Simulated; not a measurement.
# SbBa2O6Tm, r2SCAN: a self-consistent calculation at fixed positions

Program: an electronic-structure code (development build), plane waves with its own PAW datasets. The cell is a known structure type with other elements put in, then strained and with its atoms displaced. It was generated, and needn't be a real material.

## Input

Lengths are in Å, energies in eV and positions fractional. Keys for the starting density, mixing and convergence are left out.

```yaml
crystal:
  lattice:
    - [0.036561, 4.184041, 4.27542]
    - [4.291142, -0.005269, 4.317251]
    - [4.216524, 4.151255, 0.069348]
  atoms:
    - { symbol: Sb, position: [0.00524, 0.005517, 0.991245] }
    - { symbol: Ba, position: [0.224796, 0.268503, 0.249883] }
    - { symbol: Ba, position: [0.736842, 0.736666, 0.747465] }
    - { symbol: O, position: [0.735754, 0.203469, 0.283507] }
    - { symbol: O, position: [0.221673, 0.776538, 0.227952] }
    - { symbol: O, position: [0.256646, 0.754974, 0.784401] }
    - { symbol: O, position: [0.743737, 0.225838, 0.771302] }
    - { symbol: O, position: [0.244859, 0.260802, 0.732393] }
    - { symbol: O, position: [0.774201, 0.761757, 0.219484] }
    - { symbol: Tm, position: [0.515944, 0.491733, 0.535966] }
kpoints:
  mp_grid: { grid: [4, 4, 4], shift: [0.5, 0.0, 0.0] }
magnetization:
  spin_polarized: false
scf:
  occupations: { method: fermi_dirac }
  lower_state_search: standard
hamiltonian:
  pseudopotentials: { kind: paw }
  xc: r2scan
basis:
  ecutwfc: 500
```

## Result

- Free energy: -34772.5201 eV per cell, -3477.2520 eV per atom (its zero depends on the PAW datasets)
- Energy extrapolated to zero smearing: -34772.3409 eV per cell
- Valence electrons: 94
- k-points at the start of the run: 32
- Spin: not polarised

Electrons near each atom are the smooth valence density's integral over a sphere (radii in Å: Sb 1.40, Ba 1.40, O 0.95, Tm 1.40). The spheres may overlap, only waves up to 11 Å⁻¹ are summed, and the values aren't ionic charges.

| Atom | Electrons |
|---|---|
| Sb 1 | 13.86 |
| Ba 2 | 7.35 |
| Ba 3 | 7.37 |
| O 4 | 5.68 |
| O 5 | 5.76 |
| O 6 | 5.80 |
| O 7 | 5.82 |
| O 8 | 5.70 |
| O 9 | 5.73 |
| Tm 10 | 21.25 |

Long-wave Fourier components of the smooth valence density, as the integral over the cell of the density times exp(-iG·r), in electrons:

| h k l | d, Å | Re | Im |
|---|---|---|---|
| 0 1 0 | 4.921 | -5.35 | -1.09 |
| 1 1 1 | 4.912 | -2.42 | 4.99 |
| 1 0 0 | 4.858 | -6.06 | 1.60 |
| 0 0 1 | 4.808 | -5.32 | 4.87 |
| 1 1 0 | 4.261 | 28.5 | 1.30 |
| 0 1 1 | 4.234 | 28.7 | -1.21 |
| 1 0 1 | 4.170 | 27.9 | -9.23 |
| 1 2 1 | 3.043 | 22.5 | -2.53 |
| 2 1 1 | 2.990 | 20.6 | -6.46 |
| 1 -1 0 | 2.985 | 22.0 | -1.41 |
| 0 1 -1 | 2.970 | 21.1 | 8.48 |
| 1 0 -1 | 2.965 | 22.0 | 2.66 |
| 1 1 2 | 2.958 | 20.4 | -3.35 |
| 2 2 1 | 2.584 | -4.47 | 4.21 |

This state isn't known to be the ground state. Spin polarisation was switched off, and a magnetic state may lie much lower.
